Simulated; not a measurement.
# Cu4O8Ba4, PBE +U: a self-consistent calculation at fixed positions

Program: an electronic-structure code (development build), plane waves with its own PAW datasets. The cell is a known structure type with other elements put in, at an estimated volume. It was generated, and needn't be a real material.

## Input

Lengths are in Å, energies in eV and positions fractional. Keys for the starting density, mixing and convergence are left out.

```yaml
crystal:
  lattice:
    - [2.88696911, 4.6352728, 0.0]
    - [5.77393821, -9.27054561, 0.0]
    - [0.0, 0.0, -4.76627008]
  atoms:
    - { symbol: Cu, position: [0.0, 0.0, 0.0] }
    - { symbol: Cu, position: [0.0, 0.5, 0.0] }
    - { symbol: Cu, position: [0.0, 0.0, 0.5] }
    - { symbol: Cu, position: [0.0, 0.5, 0.5] }
    - { symbol: O, position: [0.333, 0.0835, 0.75] }
    - { symbol: O, position: [0.333, 0.5835, 0.75] }
    - { symbol: O, position: [0.667, 0.4165, 0.25] }
    - { symbol: O, position: [0.667, 0.9165, 0.25] }
    - { symbol: O, position: [0.167, 0.1665, 0.25] }
    - { symbol: O, position: [0.167, 0.6665, 0.25] }
    - { symbol: O, position: [0.833, 0.3335, 0.75] }
    - { symbol: O, position: [0.833, 0.8335, 0.75] }
    - { symbol: Ba, position: [0.344, 0.328, 0.75] }
    - { symbol: Ba, position: [0.344, 0.828, 0.75] }
    - { symbol: Ba, position: [0.656, 0.172, 0.25] }
    - { symbol: Ba, position: [0.656, 0.672, 0.25] }
kpoints:
  mp_grid: { grid: [4, 2, 4], shift: [0.5, 0.0, 0.0] }
magnetization:
  spin_polarized: true
scf:
  occupations: { method: gaussian, width: 0.036 }
hamiltonian:
  pseudopotentials: { kind: paw }
  xc: pbe
  hubbard:
    projectors: all-electron-ortho-atomic
    sites:
      - { species: Cu, l: d, u_eff: 5.74 }
      - { species: O, l: p, u_eff: 3.35 }
basis:
  ecutwfc: 420
```

## Result

- Free energy: -54831.2265 eV per cell, -3426.9517 eV per atom (its zero depends on the PAW datasets)
- Energy extrapolated to zero smearing: -54831.2265 eV per cell
- Valence electrons: 164
- k-points at the start of the run: 16 (the crystal's symmetry wasn't imposed)
- Spin: collinear
- Total spin moment of the cell: about 0.0 μB

Electrons near each atom are the smooth valence density's integral over a sphere (radii in Å: Cu 1.40, O 0.95, Ba 1.40). The spheres may overlap, only waves up to 11 Å⁻¹ are summed, and the values aren't ionic charges. The spin moments are the program's own, from other spheres that don't overlap.

| Atom | Electrons | Spin moment, μB |
|---|---|---|
| Cu 1 | 18.96 | 0.51 |
| Cu 2 | 18.96 | -0.51 |
| Cu 3 | 18.96 | 0.51 |
| Cu 4 | 18.96 | -0.51 |
| O 5 | 5.64 | 0.24 |
| O 6 | 5.64 | -0.24 |
| O 7 | 5.64 | -0.24 |
| O 8 | 5.64 | 0.24 |
| O 9 | 5.64 | 0.24 |
| O 10 | 5.64 | -0.24 |
| O 11 | 5.64 | -0.24 |
| O 12 | 5.64 | 0.24 |
| Ba 13 | 7.38 | 0.00 |
| Ba 14 | 7.38 | 0.00 |
| Ba 15 | 7.38 | 0.00 |
| Ba 16 | 7.38 | 0.00 |

Long-wave Fourier components of the smooth valence density, as the integral over the cell of the density times exp(-iG·r), in electrons:

| h k l | d, Å | Re | Im |
|---|---|---|---|
| 0 2 0 | 4.901 | 53.1 | 0.00 |
| 1 0 0 | 4.901 | 53.1 | 0.00 |
| 1 -2 0 | 4.635 | 79.7 | 0.00 |
| 0 2 1 | 3.417 | -14.5 | 0.00 |
| 0 2 -1 | 3.417 | 14.5 | 0.00 |
| 1 0 1 | 3.417 | 14.5 | 0.00 |
| 1 0 -1 | 3.417 | -14.5 | 0.00 |
| 1 -2 1 | 3.323 | 18.5 | 0.00 |
| 1 -2 -1 | 3.323 | -18.5 | 0.00 |
| 1 2 0 | 2.887 | 34.1 | 0.00 |
| 1 -4 0 | 2.724 | 66.5 | 0.00 |
| 2 -2 0 | 2.724 | 66.5 | 0.00 |
| 0 4 0 | 2.450 | 33.5 | 0.00 |
| 2 0 0 | 2.450 | 33.5 | 0.00 |

This state isn't known to be the ground state.
